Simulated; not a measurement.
# Tl2SrH4, PBE: a self-consistent calculation at fixed positions

Program: an electronic-structure code (development build), plane waves with its own PAW datasets. The cell is a known structure type with other elements put in, at an estimated volume. It was generated, and needn't be a real material.

## Input

Lengths are in Å, energies in eV and positions fractional. Keys for the starting density, mixing and convergence are left out.

```yaml
crystal:
  lattice:
    - [0.0, 4.218157, 0.0]
    - [4.218157, 0.0, 0.0]
    - [2.109079, 2.109079, -6.955233]
  atoms:
    - { symbol: Tl, position: [0.35, 0.35, 0.3] }
    - { symbol: Tl, position: [0.65, 0.65, 0.7] }
    - { symbol: Sr, position: [0.0, 0.0, 0.0] }
    - { symbol: H, position: [0.15, 0.15, 0.7] }
    - { symbol: H, position: [0.85, 0.85, 0.3] }
    - { symbol: H, position: [0.0, 0.5, 0.0] }
    - { symbol: H, position: [0.5, 0.0, 0.0] }
kpoints:
  mp_grid: { grid: [5, 5, 3], shift: [0.0, 0.0, 0.0] }
magnetization:
  spin_polarized: false
scf:
  occupations: { method: fermi_dirac, width: 0.0471 }
  lower_state_search: "off"
hamiltonian:
  pseudopotentials: { kind: paw }
  xc: pbe
basis:
  ecutwfc: 420
```

## Result

- Free energy: -26494.1497 eV per cell, -3784.8785 eV per atom (its zero depends on the PAW datasets)
- Energy extrapolated to zero smearing: -26494.1467 eV per cell
- Valence electrons: 40
- k-points at the start of the run: 24
- Spin: not polarised

Electrons near each atom are the smooth valence density's integral over a sphere (radii in Å: Tl 1.40, Sr 1.40, H 0.66). The spheres may overlap, only waves up to 11 Å⁻¹ are summed, and the values aren't ionic charges.

| Atom | Electrons |
|---|---|
| Tl 1 | 11.14 |
| Tl 2 | 11.14 |
| Sr 3 | 8.31 |
| H 4 | 0.61 |
| H 5 | 0.61 |
| H 6 | 0.68 |
| H 7 | 0.68 |

Long-wave Fourier components of the smooth valence density, as its integral over the cell times exp(-iG·r), in electrons:

| h k l | d, Å | Re | Im |
|---|---|---|---|
| 0 0 1 | 6.955 | 2.79 | 0.00 |
| 0 1 0 | 4.037 | -3.13 | 0.00 |
| 0 1 1 | 4.037 | -3.13 | 0.00 |
| 1 0 0 | 4.037 | -3.13 | 0.00 |
| 1 0 1 | 4.037 | -3.13 | 0.00 |
| 0 0 2 | 3.478 | -6.97 | 0.00 |
| 0 1 2 | 3.120 | 17.0 | 0.00 |
| 0 1 -1 | 3.120 | 17.0 | 0.00 |
| 1 0 2 | 3.120 | 17.0 | 0.00 |
| 1 0 -1 | 3.120 | 17.0 | 0.00 |
| 1 1 1 | 2.983 | 18.3 | 0.00 |
| 1 -1 0 | 2.983 | 18.3 | 0.00 |
| 1 1 0 | 2.741 | -1.66 | 0.00 |
| 1 1 2 | 2.741 | -1.65 | 0.00 |

This state isn't known to be the ground state.
